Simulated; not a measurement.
# Br2Li2S4H8, r2SCAN: a self-consistent calculation at fixed positions

Program: an electronic-structure code (development build), plane waves with its own PAW datasets. The cell is a known structure type with other elements put in, then strained and with its atoms displaced. It was generated, and needn't be a real material.

## Input

Lengths are in Å, energies in eV and positions fractional. Keys for the starting density, mixing and convergence are left out.

```yaml
crystal:
  lattice:
    - [5.915449, -0.08923, -0.023706]
    - [2.855129, 6.544781, 0.083807]
    - [0.918253, 3.151319, 6.396319]
  atoms:
    - { symbol: Br, position: [0.252686, 0.122383, 0.233966] }
    - { symbol: Br, position: [0.747948, 0.875953, 0.766853] }
    - { symbol: Li, position: [0.30544, 0.376164, 0.483429] }
    - { symbol: Li, position: [0.692766, 0.620754, 0.517378] }
    - { symbol: S, position: [0.985368, 0.720979, 0.295306] }
    - { symbol: S, position: [0.01592, 0.287767, 0.702606] }
    - { symbol: S, position: [0.610482, 0.482425, 0.292683] }
    - { symbol: S, position: [0.387049, 0.517821, 0.71057] }
    - { symbol: H, position: [0.982762, 0.865048, 0.310959] }
    - { symbol: H, position: [0.021856, 0.136523, 0.68268] }
    - { symbol: H, position: [0.808071, 0.371326, 0.302476] }
    - { symbol: H, position: [0.188918, 0.632925, 0.69764] }
    - { symbol: H, position: [0.585407, 0.620131, 0.13969] }
    - { symbol: H, position: [0.412275, 0.378834, 0.860633] }
    - { symbol: H, position: [0.964122, 0.784827, 0.126864] }
    - { symbol: H, position: [0.032609, 0.219024, 0.874749] }
kpoints:
  mp_grid: { grid: [4, 3, 3], shift: [0.0, 0.0, 0.0] }
magnetization:
  spin_polarized: false
scf:
  occupations: { method: cold, width: 0.0604 }
  lower_state_search: "off"
hamiltonian:
  pseudopotentials: { kind: paw }
  xc: r2scan
basis:
  ecutwfc: 500
```

## Result

- Free energy: -9742.6423 eV per cell, -608.9151 eV per atom (its zero depends on the PAW datasets)
- Energy extrapolated to zero smearing: -9742.6423 eV per cell
- Valence electrons: 52
- k-points at the start of the run: 19
- Spin: not polarised

Electrons near each atom are the smooth valence density's integral over a sphere (radii in Å: Br 1.40, Li 1.40, S 1.32, H 0.66). The spheres may overlap, only waves up to 11 Å⁻¹ are summed, and the values aren't ionic charges.

| Atom | Electrons |
|---|---|
| Br 1 | 6.09 |
| Br 2 | 6.08 |
| Li 3 | 3.12 |
| Li 4 | 3.13 |
| S 5 | 6.28 |
| S 6 | 6.21 |
| S 7 | 6.25 |
| S 8 | 6.25 |
| H 9 | 1.08 |
| H 10 | 0.99 |
| H 11 | 1.03 |
| H 12 | 1.01 |
| H 13 | 1.11 |
| H 14 | 1.13 |
| H 15 | 1.08 |
| H 16 | 1.05 |

Long-wave Fourier components of the smooth valence density, as its integral over the cell times exp(-iG·r), in electrons:

| h k l | d, Å | Re | Im |
|---|---|---|---|
| 0 0 1 | 6.354 | -8.14 | -0.01 |
| 0 1 0 | 5.862 | -7.86 | 0.08 |
| 0 1 1 | 5.835 | 8.45 | -0.22 |
| 1 0 0 | 5.443 | 2.56 | -0.11 |
| 1 1 0 | 5.048 | -2.73 | 0.08 |
| 1 1 1 | 4.775 | -4.02 | -0.18 |
| 1 0 -1 | 4.295 | 1.92 | 0.01 |
| 1 0 1 | 3.988 | -1.18 | 0.01 |
| 0 1 -1 | 3.572 | 3.52 | 0.34 |
| 0 1 2 | 3.553 | -2.78 | -0.19 |
| 1 -1 -1 | 3.483 | 15.3 | 0.20 |
| 1 2 1 | 3.470 | 0.87 | -0.01 |
| 1 1 -1 | 3.447 | 2.38 | 0.35 |
| 1 -1 0 | 3.401 | 13.9 | -0.06 |

This state isn't known to be the ground state.
